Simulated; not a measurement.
# Br4Se4, PBE: a self-consistent calculation at fixed positions

Program: an electronic-structure code (development build), plane waves with its own PAW datasets. The cell is strained, with displaced atoms. It was generated, and needn't be a real material.

## Input

Lengths are in Å, energies in eV and positions fractional. Keys for the starting density, mixing and convergence are left out.

```yaml
crystal:
  lattice:
    - [-14.009412, -0.122684, 0.362729]
    - [-0.097843, -3.225039, 2.591604]
    - [-0.039034, 3.245188, 2.6172]
  atoms:
    - { symbol: Br, position: [0.829573, 0.985856, 0.074817] }
    - { symbol: Br, position: [0.155403, 0.042351, 0.947625] }
    - { symbol: Br, position: [0.668994, 0.391659, 0.475432] }
    - { symbol: Br, position: [0.33244, 0.575797, 0.452172] }
    - { symbol: Se, position: [0.970725, 0.198273, 0.463838] }
    - { symbol: Se, position: [0.051578, 0.397093, 0.153658] }
    - { symbol: Se, position: [0.571781, 0.725508, 0.949929] }
    - { symbol: Se, position: [0.43856, 0.909656, 0.670166] }
kpoints:
  mp_grid: { grid: [2, 5, 5], shift: [0.0, 0.5, 0.0] }
magnetization:
  spin_polarized: false
scf:
  occupations: { method: methfessel_paxton, width: 0.0237 }
  lower_state_search: "off"
hamiltonian:
  pseudopotentials: { kind: paw }
  xc: pbe
basis:
  ecutwfc: 420
```

## Result

- Free energy: -33006.7395 eV per cell, -4125.8424 eV per atom (its zero depends on the PAW datasets)
- Energy extrapolated to zero smearing: -33006.7395 eV per cell
- Valence electrons: 92
- k-points at the start of the run: 26
- Spin: not polarised

Electrons near each atom are the smooth valence density's integral over a sphere (radii in Å: Br 1.40, Se 1.40). The spheres may overlap, only waves up to 11 Å⁻¹ are summed, and the values aren't ionic charges.

| Atom | Electrons |
|---|---|
| Br 1 | 5.95 |
| Br 2 | 6.38 |
| Br 3 | 5.98 |
| Br 4 | 6.22 |
| Se 5 | 15.25 |
| Se 6 | 15.70 |
| Se 7 | 14.79 |
| Se 8 | 15.11 |

Long-wave Fourier components of the smooth valence density, as its integral over the cell times exp(-iG·r), in electrons:

| h k l | d, Å | Re | Im |
|---|---|---|---|
| 1 0 0 | 13.993 | 1.97 | -0.75 |
| 2 0 0 | 6.997 | 33.4 | -5.21 |
| 3 0 0 | 4.664 | 10.6 | -4.68 |
| 0 0 1 | 4.072 | 0.34 | -0.75 |
| 0 1 0 | 4.038 | 3.92 | -1.78 |
| 1 0 1 | 3.941 | -0.62 | -22.5 |
| 1 1 0 | 3.934 | -6.39 | -36.2 |
| 1 0 -1 | 3.879 | -4.46 | 27.9 |
| 1 -1 0 | 3.827 | -5.65 | 35.2 |
| 2 1 0 | 3.579 | 1.78 | 11.0 |
| 2 0 1 | 3.565 | -8.22 | -20.6 |
| 4 0 0 | 3.498 | 2.08 | -3.99 |
| 2 0 -1 | 3.475 | 4.55 | -21.7 |
| 2 -1 0 | 3.421 | 1.84 | 18.3 |

This state isn't known to be the ground state.
